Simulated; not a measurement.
# Na2As4In2Rb4, r2SCAN: a self-consistent calculation at fixed positions

Program: an electronic-structure code (development build), plane waves with its own PAW datasets. The cell is a known structure type with other elements put in, at an estimated volume, with no exact symmetry. It was generated, and needn't be a real material.

## Input

Lengths are in Å, energies in eV and positions fractional. Keys for the starting density, mixing and convergence are left out.

```yaml
crystal:
  lattice:
    - [0.01913835, -0.01956857, 6.88069336]
    - [6.75012096, -0.00804403, 0.01910457]
    - [3.35640997, 7.65344577, -3.45284791]
  atoms:
    - { symbol: Na, position: [0.19079, 0.065908, 0.947404] }
    - { symbol: Na, position: [0.735997, 0.028701, 0.987254] }
    - { symbol: As, position: [0.587231, 0.579222, 0.241762] }
    - { symbol: As, position: [0.372244, 0.39777, 0.776957] }
    - { symbol: As, position: [0.889142, 0.819644, 0.772231] }
    - { symbol: As, position: [0.058271, 0.170937, 0.173952] }
    - { symbol: In, position: [0.760368, 0.471276, 0.024047] }
    - { symbol: In, position: [0.227748, 0.516462, 0.047055] }
    - { symbol: Rb, position: [0.8262, 0.395189, 0.634937] }
    - { symbol: Rb, position: [0.17885, 0.517627, 0.411082] }
    - { symbol: Rb, position: [0.626429, 0.0872, 0.348395] }
    - { symbol: Rb, position: [0.325131, 0.933083, 0.647216] }
kpoints:
  mp_grid: { grid: [3, 3, 3], shift: [0.0, 0.0, 0.5] }
magnetization:
  spin_polarized: false
scf:
  occupations: { method: fermi_dirac }
  lower_state_search: "off"
hamiltonian:
  pseudopotentials: { kind: paw }
  xc: r2scan
basis:
  ecutwfc: 500
```

## Result

- Free energy: -46776.2529 eV per cell, -3898.0211 eV per atom (its zero depends on the PAW datasets)
- Energy extrapolated to zero smearing: -46776.2521 eV per cell
- Valence electrons: 140
- k-points at the start of the run: 14
- Spin: not polarised

Electrons near each atom are the smooth valence density's integral over a sphere (radii in Å: Na 1.40, As 1.40, In 1.40, Rb 1.40). The spheres may overlap, only waves up to 11 Å⁻¹ are summed, and the values aren't ionic charges.

| Atom | Electrons |
|---|---|
| Na 1 | 8.34 |
| Na 2 | 8.34 |
| As 3 | 14.08 |
| As 4 | 14.06 |
| As 5 | 14.00 |
| As 6 | 14.23 |
| In 7 | 11.44 |
| In 8 | 11.46 |
| Rb 9 | 7.52 |
| Rb 10 | 7.53 |
| Rb 11 | 7.52 |
| Rb 12 | 7.48 |

Long-wave Fourier components of the smooth valence density, as its integral over the cell times exp(-iG·r), in electrons:

| h k l | d, Å | Re | Im |
|---|---|---|---|
| 0 0 1 | 7.648 | 30.0 | 1.21 |
| 1 0 -1 | 6.288 | 4.31 | -2.86 |
| 1 0 0 | 6.261 | 4.63 | 0.40 |
| 0 1 0 | 6.181 | -17.4 | -11.3 |
| 0 1 1 | 6.170 | -11.5 | 1.13 |
| 1 1 0 | 4.832 | 4.90 | 0.98 |
| 1 -1 -1 | 4.805 | -1.54 | 0.22 |
| 1 0 -2 | 4.108 | 9.29 | 6.65 |
| 1 1 -1 | 4.096 | 29.1 | 3.61 |
| 1 0 1 | 4.085 | 12.9 | 4.20 |
| 1 1 1 | 4.074 | -21.5 | -9.41 |
| 0 1 -1 | 4.073 | 6.36 | -14.8 |
| 1 -1 -2 | 4.073 | -38.5 | -0.75 |
| 1 -1 0 | 4.064 | 24.8 | 6.21 |

This state isn't known to be the ground state.
